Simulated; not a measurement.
# VO, PBE: a self-consistent calculation at fixed positions

Program: an electronic-structure code (development build), plane waves with its own PAW datasets. The cell is a known structure type with other elements put in, then strained and with its atoms displaced. It was generated, and needn't be a real material.

## Input

Lengths are in Å, energies in eV and positions fractional. Keys for the starting density, mixing and convergence are left out.

```yaml
crystal:
  lattice:
    - [-0.033073, 2.074174, 2.051442]
    - [2.045236, -0.009167, 2.027536]
    - [2.044146, 2.049177, -0.008077]
  atoms:
    - { symbol: V, position: [0.018724, 0.043512, 0.982737] }
    - { symbol: O, position: [0.553648, 0.451065, 0.52663] }
kpoints:
  mp_grid: { grid: [7, 7, 7], shift: [0.5, 0.5, 0.0] }
magnetization:
  spin_polarized: false
scf:
  occupations: { method: fermi_dirac }
  lower_state_search: "off"
hamiltonian:
  pseudopotentials: { kind: paw }
  xc: pbe
basis:
  ecutwfc: 420
```

## Result

- Free energy: -3480.0838 eV per cell, -1740.0419 eV per atom (its zero depends on the PAW datasets)
- Energy extrapolated to zero smearing: -3480.0496 eV per cell
- Valence electrons: 19
- k-points at the start of the run: 172
- Spin: not polarised

Electrons near each atom are the smooth valence density's integral over a sphere (radii in Å: V 1.40, O 0.95). The spheres may overlap, only waves up to 11 Å⁻¹ are summed, and the values aren't ionic charges.

| Atom | Electrons |
|---|---|
| V 1 | 13.15 |
| O 2 | 5.87 |

Long-wave Fourier components of the smooth valence density, as its integral over the cell times exp(-iG·r), in electrons:

| h k l | d, Å | Re | Im |
|---|---|---|---|
| 1 0 0 | 2.407 | 3.47 | 0.43 |
| 0 1 0 | 2.369 | 3.14 | -3.03 |
| 0 0 1 | 2.368 | 3.25 | 1.39 |
| 1 1 1 | 2.356 | 3.02 | -1.21 |
| 1 0 1 | 2.066 | 8.73 | -1.57 |
| 0 1 1 | 2.061 | 8.98 | -0.54 |
| 1 1 0 | 2.043 | 8.54 | -2.34 |
| 1 -1 0 | 1.471 | 4.98 | -0.51 |
| 1 0 -1 | 1.462 | 5.21 | -1.10 |
| 2 1 1 | 1.458 | 4.76 | -2.27 |
| 0 1 -1 | 1.447 | 4.75 | -0.51 |
| 1 1 2 | 1.447 | 5.04 | -1.22 |
| 1 2 1 | 1.440 | 4.61 | -1.63 |
| 2 0 1 | 1.254 | 1.75 | 0.50 |

This state isn't known to be the ground state.
